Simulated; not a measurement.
# Y8F8S8, a composed functional: a self-consistent calculation at fixed positions

Program: an electronic-structure code (development build), plane waves with its own PAW datasets. The cell is disordered. It was generated, and needn't be a real material.

## Input

Lengths are in Å, energies in eV and positions fractional. Keys for the starting density, mixing and convergence are left out.

```yaml
crystal:
  lattice:
    - [6.658055, -0.607911, -1.217614]
    - [0.506612, 9.063662, -0.498169]
    - [-0.290278, -2.394125, 8.445396]
  atoms:
    - { symbol: "Y", position: [0.116803, 0.716346, 0.807405] }
    - { symbol: "Y", position: [0.019949, 0.508621, 0.269213] }
    - { symbol: "Y", position: [0.530621, 0.620403, 0.300541] }
    - { symbol: "Y", position: [0.600331, 0.217463, 0.828624] }
    - { symbol: F, position: [0.636385, 0.58277, 0.011645] }
    - { symbol: F, position: [0.251373, 0.766708, 0.464591] }
    - { symbol: F, position: [0.438871, 0.298753, 0.098674] }
    - { symbol: F, position: [0.799727, 0.741769, 0.587672] }
    - { symbol: S, position: [0.185856, 0.37725, 0.820964] }
    - { symbol: S, position: [0.486792, 0.943721, 0.5174] }
    - { symbol: S, position: [0.67954, 0.308917, 0.294646] }
    - { symbol: S, position: [0.684639, 0.704282, 0.849767] }
    - { symbol: S, position: [0.65458, 0.16719, 0.483616] }
    - { symbol: S, position: [0.048845, 0.931746, 0.287708] }
    - { symbol: S, position: [0.894593, 0.496581, 0.919757] }
    - { symbol: S, position: [0.989501, 0.237639, 0.449846] }
    - { symbol: F, position: [0.658121, 0.870045, 0.724897] }
    - { symbol: F, position: [0.923458, 0.762178, 0.057867] }
    - { symbol: F, position: [0.387679, 0.827657, 0.675349] }
    - { symbol: F, position: [0.840757, 0.839482, 0.394484] }
    - { symbol: "Y", position: [0.024736, 0.105484, 0.052613] }
    - { symbol: "Y", position: [0.403874, 0.437762, 0.575928] }
    - { symbol: "Y", position: [0.525997, 0.983025, 0.072496] }
    - { symbol: "Y", position: [0.108691, 0.030725, 0.650497] }
kpoints:
  mp_grid: { grid: [3, 2, 3], shift: [0.0, 0.5, 0.5] }
magnetization:
  spin_polarized: false
scf:
  occupations: { method: fermi_dirac }
  lower_state_search: "off"
hamiltonian:
  pseudopotentials: { kind: paw }
  xc:
    exchange: { pbe: { weight: 1.0, kappa: 0.769, mu: 0.2519 } }
    correlation: pbe
basis:
  ecutwfc: 420
```

## Result

- Free energy: -44687.2036 eV per cell, -1861.9668 eV per atom (its zero depends on the PAW datasets)
- Energy extrapolated to zero smearing: -44686.9354 eV per cell
- Valence electrons: 192
- k-points at the start of the run: 9
- Spin: not polarised

Electrons near each atom are the smooth valence density's integral over a sphere (radii in Å: Y 1.40, F 0.96, S 1.32). The spheres may overlap, only waves up to 11 Å⁻¹ are summed, and the values aren't ionic charges.

| Atom | Electrons |
|---|---|
| Y 1 | 8.67 |
| Y 2 | 8.71 |
| Y 3 | 8.62 |
| Y 4 | 8.73 |
| F 5 | 6.66 |
| F 6 | 6.70 |
| F 7 | 6.64 |
| F 8 | 6.65 |
| S 9 | 5.20 |
| S 10 | 5.20 |
| S 11 | 5.28 |
| S 12 | 5.20 |
| S 13 | 5.29 |
| S 14 | 5.09 |
| S 15 | 5.27 |
| S 16 | 5.18 |
| F 17 | 6.66 |
| F 18 | 6.68 |
| F 19 | 6.71 |
| F 20 | 6.65 |
| Y 21 | 8.76 |
| Y 22 | 8.73 |
| Y 23 | 8.68 |
| Y 24 | 8.67 |

Long-wave Fourier components of the smooth valence density, as its integral over the cell times exp(-iG·r), in electrons:

| h k l | d, Å | Re | Im |
|---|---|---|---|
| 0 1 0 | 8.559 | 5.90 | 20.8 |
| 0 0 1 | 8.136 | -4.35 | 7.28 |
| 0 1 -1 | 7.236 | 0.81 | -18.5 |
| 1 0 0 | 6.657 | -4.76 | 11.5 |
| 1 0 -1 | 5.744 | -4.12 | 16.7 |
| 1 -1 0 | 5.500 | 9.75 | -7.13 |
| 1 1 -1 | 5.167 | -11.1 | 7.42 |
| 0 1 1 | 5.102 | -14.6 | -1.58 |
| 1 1 0 | 5.040 | -1.95 | 6.53 |
| 1 0 1 | 4.712 | 9.07 | 1.81 |
| 1 -1 1 | 4.669 | 0.33 | -17.2 |
| 0 2 -1 | 4.455 | 12.0 | -4.62 |
| 1 -1 -1 | 4.451 | 5.10 | -9.48 |
| 0 2 0 | 4.280 | -14.3 | 6.68 |

This state isn't known to be the ground state.
